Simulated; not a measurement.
# Ga2Mn5N2, a composed functional: a self-consistent calculation at fixed positions

Program: an electronic-structure code (development build), plane waves with its own PAW datasets. The cell is a crystal's, with a point defect. It was generated, and needn't be a real material.

## Input

Lengths are in Å, energies in eV and positions fractional. Keys for the starting density, mixing and convergence are left out.

```yaml
crystal:
  lattice:
    - [7.656638, 0.008467, -0.031905]
    - [0.004234, 3.681689, -0.155945]
    - [-0.015952, -0.155945, 3.825116]
  atoms:
    - { symbol: Ga, position: [0.995226, 0.998721, 0.997555] }
    - { symbol: Ga, position: [0.500297, 0.002778, 0.988321] }
    - { symbol: Mn, position: [0.998441, 0.502117, 0.487921] }
    - { symbol: Mn, position: [0.248532, 0.002453, 0.489855] }
    - { symbol: Mn, position: [0.752651, 0.00715, 0.499889] }
    - { symbol: Mn, position: [0.24486, 0.496694, 0.00504] }
    - { symbol: Mn, position: [0.752152, 0.49726, 0.003496] }
    - { symbol: "N", position: [0.247453, 0.487352, 0.490401] }
    - { symbol: "N", position: [0.746489, 0.508398, 0.504579] }
kpoints:
  mp_grid: { grid: [3, 5, 5], shift: [0.0, 0.0, 0.0] }
magnetization:
  spin_polarized: false
scf:
  occupations: { method: tetrahedron }
  lower_state_search: "off"
hamiltonian:
  pseudopotentials: { kind: paw }
  xc: { exchange: pbe, correlation: lyp }
basis:
  ecutwfc: 420
```

## Result

- Free energy: -27832.7981 eV per cell, -3092.5331 eV per atom (its zero depends on the PAW datasets)
- Valence electrons: 111
- k-points at the start of the run: 38
- Spin: not polarised

Electrons near each atom are the smooth valence density's integral over a sphere (radii in Å: Ga 1.40, Mn 1.40, N 1.02). The spheres may overlap, only waves up to 11 Å⁻¹ are summed, and the values aren't ionic charges.

| Atom | Electrons |
|---|---|
| Ga 1 | 12.38 |
| Ga 2 | 12.05 |
| Mn 3 | 15.31 |
| Mn 4 | 15.44 |
| Mn 5 | 15.46 |
| Mn 6 | 15.22 |
| Mn 7 | 15.23 |
| N 8 | 5.24 |
| N 9 | 5.21 |

Long-wave Fourier components of the smooth valence density, as its integral over the cell times exp(-iG·r), in electrons:

| h k l | d, Å | Re | Im |
|---|---|---|---|
| 1 0 0 | 7.656 | 15.0 | 0.53 |
| 2 0 0 | 3.828 | -22.8 | 0.25 |
| 0 0 1 | 3.815 | 0.86 | -1.53 |
| 0 1 0 | 3.672 | 0.87 | -1.20 |
| 1 0 -1 | 3.426 | -9.74 | 1.64 |
| 1 0 1 | 3.404 | -12.0 | -1.26 |
| 1 1 0 | 3.313 | -11.4 | 0.54 |
| 1 -1 0 | 3.309 | -11.0 | -0.19 |
| 0 1 -1 | 2.763 | -6.04 | -1.44 |
| 2 0 -1 | 2.713 | 13.4 | -1.26 |
| 2 0 1 | 2.691 | 13.3 | 1.28 |
| 2 1 0 | 2.652 | 13.2 | 2.11 |
| 2 -1 0 | 2.648 | 13.1 | -0.06 |
| 1 1 -1 | 2.605 | 9.03 | 0.17 |

This state isn't known to be the ground state.
